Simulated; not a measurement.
# KBr, a composed functional: a self-consistent calculation at fixed positions

Program: an electronic-structure code (development build), plane waves with its own PAW datasets. The cell matches entry 9009734 of the Crystallography Open Database, at 0.972 times its volume per atom.

## Input

Lengths are in Å, energies in eV and positions fractional. Keys for the starting density, mixing and convergence are left out.

```yaml
crystal:
  lattice:
    - [0.0, 3.26147699, 3.26147699]
    - [3.26147699, 0.0, 3.26147699]
    - [3.26147699, 3.26147699, 0.0]
  atoms:
    - { symbol: K, position: [0.0, 0.0, 0.0] }
    - { symbol: Br, position: [0.5, 0.5, 0.5] }
kpoints:
  mp_grid: { grid: [5, 5, 5], shift: [0.0, 0.0, 0.0] }
magnetization:
  spin_polarized: false
scf:
  occupations: { method: fermi_dirac }
  lower_state_search: "off"
hamiltonian:
  pseudopotentials: { kind: paw }
  xc:
    exchange: { pbe: { weight: 1.0, kappa: 0.818, mu: 0.1441 } }
    correlation: lda
basis:
  ecutwfc: 420
```

## Result

- Free energy: -4324.1648 eV per cell, -2162.0824 eV per atom (its zero depends on the PAW datasets)
- Energy extrapolated to zero smearing: -4324.1648 eV per cell
- Valence electrons: 16
- k-points at the start of the run: 10
- Spin: not polarised

Electrons near each atom are the smooth valence density's integral over a sphere (radii in Å: K 1.40, Br 1.40). The spheres may overlap, only waves up to 11 Å⁻¹ are summed, and the values aren't ionic charges.

| Atom | Electrons |
|---|---|
| K 1 | 7.84 |
| Br 2 | 6.14 |

Long-wave Fourier components of the smooth valence density, as its integral over the cell times exp(-iG·r), in electrons:

| h k l | d, Å | Re | Im |
|---|---|---|---|
| 0 1 0 | 3.766 | 1.89 | 0.00 |
| 1 0 0 | 3.766 | 1.89 | 0.00 |
| 1 1 1 | 3.766 | 1.89 | 0.00 |
| 0 0 1 | 3.766 | 1.89 | 0.00 |
| 1 1 0 | 3.261 | 8.82 | 0.00 |
| 0 1 1 | 3.261 | 8.82 | 0.00 |
| 1 0 1 | 3.261 | 8.82 | 0.00 |
| 1 -1 0 | 2.306 | 5.17 | 0.00 |
| 0 1 -1 | 2.306 | 5.17 | 0.00 |
| 1 0 -1 | 2.306 | 5.17 | 0.00 |
| 1 1 2 | 2.306 | 5.17 | 0.00 |
| 1 2 1 | 2.306 | 5.17 | 0.00 |
| 2 1 1 | 2.306 | 5.17 | 0.00 |
| 0 2 1 | 1.967 | 2.20 | 0.00 |

This state isn't known to be the ground state.
